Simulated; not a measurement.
# PtCoF6, PBE +U: a self-consistent calculation at fixed positions

Program: an electronic-structure code (development build), plane waves with its own PAW datasets. The cell is strained, with displaced atoms. It was generated, and needn't be a real material.

## Input

Lengths are in Å, energies in eV and positions fractional. Keys for the starting density, mixing and convergence are left out.

```yaml
crystal:
  lattice:
    - [4.82641, -0.010045, 0.039675]
    - [-2.421904, 4.114277, -0.073587]
    - [0.042327, -2.796641, 4.560424]
  atoms:
    - { symbol: Pt, position: [0.963419, 0.983983, 0.992443] }
    - { symbol: Co, position: [0.508352, 0.981444, 0.489245] }
    - { symbol: F, position: [0.216072, 0.842873, 0.758936] }
    - { symbol: F, position: [0.898696, 0.099517, 0.696425] }
    - { symbol: F, position: [0.689704, 0.560395, 0.787885] }
    - { symbol: F, position: [0.754615, 0.055921, 0.222859] }
    - { symbol: F, position: [0.11152, 0.881543, 0.200475] }
    - { symbol: F, position: [0.34651, 0.467927, 0.217845] }
kpoints:
  mp_grid: { grid: [5, 5, 4], shift: [0.0, 0.0, 0.0] }
magnetization:
  spin_polarized: true
scf:
  occupations: { method: gaussian, width: 0.0253 }
hamiltonian:
  pseudopotentials: { kind: paw }
  xc: pbe
  hubbard:
    projectors: atomic
    sites: [{ species: Co, l: d, u: 4.58, j: 0.41 }]
basis:
  ecutwfc: 420
```

## Result

- Free energy: -22483.6285 eV per cell, -2810.4536 eV per atom (its zero depends on the PAW datasets)
- Energy extrapolated to zero smearing: -22483.6285 eV per cell
- Valence electrons: 77
- k-points at the start of the run: 51
- Spin: collinear
- Total spin moment of the cell: about 3.0 μB

Electrons near each atom are the smooth valence density's integral over a sphere (radii in Å: Pt 1.40, Co 1.39, F 0.96). The spheres may overlap, only waves up to 11 Å⁻¹ are summed, and the values aren't ionic charges. The spin moments are the program's own, from other spheres that don't overlap.

| Atom | Electrons | Spin moment, μB |
|---|---|---|
| Pt 1 | 21.21 | 0.03 |
| Co 2 | 16.85 | 2.49 |
| F 3 | 6.82 | 0.02 |
| F 4 | 6.78 | 0.04 |
| F 5 | 7.40 | 0.02 |
| F 6 | 7.19 | 0.02 |
| F 7 | 6.96 | 0.01 |
| F 8 | 6.90 | 0.04 |

Eigenvalues of the Hubbard occupation matrices (spin up; spin down):

- Co 2 3d: 0.99 0.99 1.00 1.00 1.00; 0.07 0.15 0.17 1.00 1.00

Long-wave Fourier components of the smooth valence density, as the integral over the cell of the density times exp(-iG·r), in electrons:

| h k l | d, Å | Re | Im |
|---|---|---|---|
| 0 0 1 | 4.523 | 3.47 | -0.29 |
| 1 0 0 | 3.973 | 4.08 | 4.06 |
| 0 1 -1 | 3.960 | 0.65 | 4.08 |
| 1 -1 0 | 3.955 | 4.16 | 5.02 |
| 1 -1 1 | 3.595 | 33.1 | -3.91 |
| 1 0 -1 | 3.541 | 29.1 | -3.25 |
| 0 1 0 | 3.475 | 31.4 | 7.07 |
| 0 1 -2 | 2.649 | 18.5 | 2.30 |
| 1 0 1 | 2.629 | 14.8 | 3.66 |
| 1 -1 -1 | 2.597 | 15.1 | -3.27 |
| 2 -1 0 | 2.413 | 8.69 | 1.81 |
| 1 -2 1 | 2.386 | 6.61 | -4.50 |
| 1 1 -1 | 2.378 | 4.78 | 1.90 |
| 1 -1 2 | 2.303 | -1.10 | 0.76 |

This state isn't known to be the ground state.
